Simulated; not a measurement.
# Sc6Sn2B2Si, revPBE: a self-consistent calculation at fixed positions

Program: an electronic-structure code (development build), plane waves with its own PAW datasets. The cell is a crystal's, with a point defect. It was generated, and needn't be a real material.

## Input

Lengths are in Å, energies in eV and positions fractional. Keys for the starting density, mixing and convergence are left out.

```yaml
crystal:
  lattice:
    - [9.566355, -0.004664, -0.075126]
    - [-0.002332, 4.785371, 0.034987]
    - [-0.037563, 0.034987, 4.783096]
  atoms:
    - { symbol: Sc, position: [0.994466, 0.487768, 0.519586] }
    - { symbol: Sc, position: [0.499482, 0.520837, 0.488397] }
    - { symbol: Sc, position: [0.244927, 0.97735, 0.484957] }
    - { symbol: Sc, position: [0.753438, 0.002544, 0.495455] }
    - { symbol: Sc, position: [0.255632, 0.522274, 0.004248] }
    - { symbol: Sc, position: [0.751471, 0.480536, 0.996553] }
    - { symbol: Sn, position: [0.989159, 0.985928, 0.995364] }
    - { symbol: Sn, position: [0.497599, 0.005079, 0.007714] }
    - { symbol: B, position: [0.254293, 0.489762, 0.497438] }
    - { symbol: B, position: [0.747451, 0.486106, 0.499147] }
    - { symbol: Si, position: [0.495053, 0.589517, 0.972175] }
kpoints:
  mp_grid: { grid: [2, 4, 4], shift: [0.0, 0.5, 0.0] }
magnetization:
  spin_polarized: false
scf:
  occupations: { method: gaussian, width: 0.0448 }
  lower_state_search: "off"
hamiltonian:
  pseudopotentials: { kind: paw }
  xc: revpbe
basis:
  ecutwfc: 420
```

## Result

- Free energy: -25845.6003 eV per cell, -2349.6000 eV per atom (its zero depends on the PAW datasets)
- Energy extrapolated to zero smearing: -25845.5970 eV per cell
- Valence electrons: 104
- k-points at the start of the run: 16
- Spin: not polarised

Electrons near each atom are the smooth valence density's integral over a sphere (radii in Å: Sc 1.40, Sn 1.40, B 1.15, Si 1.40). The spheres may overlap, only waves up to 11 Å⁻¹ are summed, and the values aren't ionic charges.

| Atom | Electrons |
|---|---|
| Sc 1 | 9.47 |
| Sc 2 | 9.93 |
| Sc 3 | 9.49 |
| Sc 4 | 9.51 |
| Sc 5 | 9.77 |
| Sc 6 | 9.67 |
| Sn 7 | 12.23 |
| Sn 8 | 12.66 |
| B 9 | 2.79 |
| B 10 | 2.82 |
| Si 11 | 4.52 |

Long-wave Fourier components of the smooth valence density, as its integral over the cell times exp(-iG·r), in electrons:

| h k l | d, Å | Re | Im |
|---|---|---|---|
| 1 0 0 | 9.566 | -3.45 | 0.92 |
| 0 1 0 | 4.785 | -2.14 | 3.29 |
| 2 0 0 | 4.783 | 2.67 | 3.31 |
| 0 0 1 | 4.782 | 2.89 | -0.50 |
| 1 0 -1 | 4.305 | -1.65 | -1.81 |
| 1 -1 0 | 4.281 | -0.66 | 2.09 |
| 1 1 0 | 4.278 | 6.30 | -1.20 |
| 1 0 1 | 4.251 | -3.65 | 2.16 |
| 2 0 -1 | 3.409 | 9.40 | 0.42 |
| 0 1 1 | 3.408 | 6.61 | -1.03 |
| 2 -1 0 | 3.384 | 6.50 | -0.98 |
| 2 1 0 | 3.381 | 6.27 | 1.11 |
| 0 1 -1 | 3.358 | 6.37 | 2.03 |
| 2 0 1 | 3.356 | 8.99 | 3.13 |

This state isn't known to be the ground state.
